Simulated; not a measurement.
# Mn3Cl, PBE +U: a self-consistent calculation at fixed positions

Program: an electronic-structure code (development build), plane waves with its own PAW datasets. The cell is a known structure type with other elements put in, at an estimated volume. It was generated, and needn't be a real material.

## Input

Lengths are in Å, energies in eV and positions fractional. Keys for the starting density, mixing and convergence are left out.

```yaml
crystal:
  lattice:
    - [4.29286457, 0.0, 0.0]
    - [0.0, 4.29286457, 0.0]
    - [0.0, 0.0, 4.29286457]
  atoms:
    - { symbol: Mn, position: [0.5, 0.0, 0.0], spin: 4.5 }
    - { symbol: Mn, position: [0.0, 0.5, 0.0], spin: 4.5 }
    - { symbol: Mn, position: [0.0, 0.0, 0.5], spin: -4.5 }
    - { symbol: Cl, position: [0.0, 0.0, 0.0] }
kpoints:
  mp_grid: { grid: [4, 4, 4], shift: [0.0, 0.0, 0.0] }
magnetization:
  spin_polarized: true
scf:
  occupations: { method: gaussian, width: 0.0227 }
hamiltonian:
  pseudopotentials: { kind: paw }
  xc: pbe
  hubbard:
    projectors: atomic
    sites: [{ species: Mn, l: d, u_eff: 3.67 }]
    double_counting: amf
basis:
  ecutwfc: 420
```

## Result

- Free energy: -12774.4795 eV per cell, -3193.6199 eV per atom (its zero depends on the PAW datasets)
- Energy extrapolated to zero smearing: -12774.4795 eV per cell
- Valence electrons: 52
- k-points at the start of the run: 36 (the crystal's symmetry wasn't imposed)
- Spin: collinear
- Total spin moment of the cell: about 1.9 μB

Electrons near each atom are the smooth valence density's integral over a sphere (radii in Å: Mn 1.40, Cl 1.28). The spheres may overlap, only waves up to 11 Å⁻¹ are summed, and the values aren't ionic charges. The spin moments are the program's own, from other spheres that don't overlap.

| Atom | Electrons | Spin moment, μB |
|---|---|---|
| Mn 1 | 14.56 | 0.98 |
| Mn 2 | 14.55 | 1.16 |
| Mn 3 | 14.54 | -0.24 |
| Cl 4 | 7.12 | 0.03 |

Long-wave Fourier components of the smooth valence density, as its integral over the cell times exp(-iG·r), in electrons:

| h k l | d, Å | Re | Im |
|---|---|---|---|
| 0 0 1 | 4.293 | 17.1 | 0.00 |
| 0 1 0 | 4.293 | 17.1 | 0.00 |
| 1 0 0 | 4.293 | 17.1 | 0.00 |
| 0 1 1 | 3.035 | -6.90 | 0.00 |
| 0 1 -1 | 3.035 | -6.90 | 0.00 |
| 1 0 1 | 3.035 | -6.94 | 0.00 |
| 1 0 -1 | 3.035 | -6.93 | 0.00 |
| 1 1 0 | 3.035 | -6.94 | 0.00 |
| 1 -1 0 | 3.035 | -6.93 | 0.00 |
| 1 1 1 | 2.478 | -24.9 | 0.00 |
| 1 1 -1 | 2.478 | -24.9 | 0.00 |
| 1 -1 1 | 2.478 | -25.0 | 0.00 |
| 1 -1 -1 | 2.478 | -24.9 | 0.00 |
| 0 0 2 | 2.146 | 26.2 | 0.00 |

A later search on this cell and these settings reached a state 20 meV per atom lower, so the state above isn't the ground state.
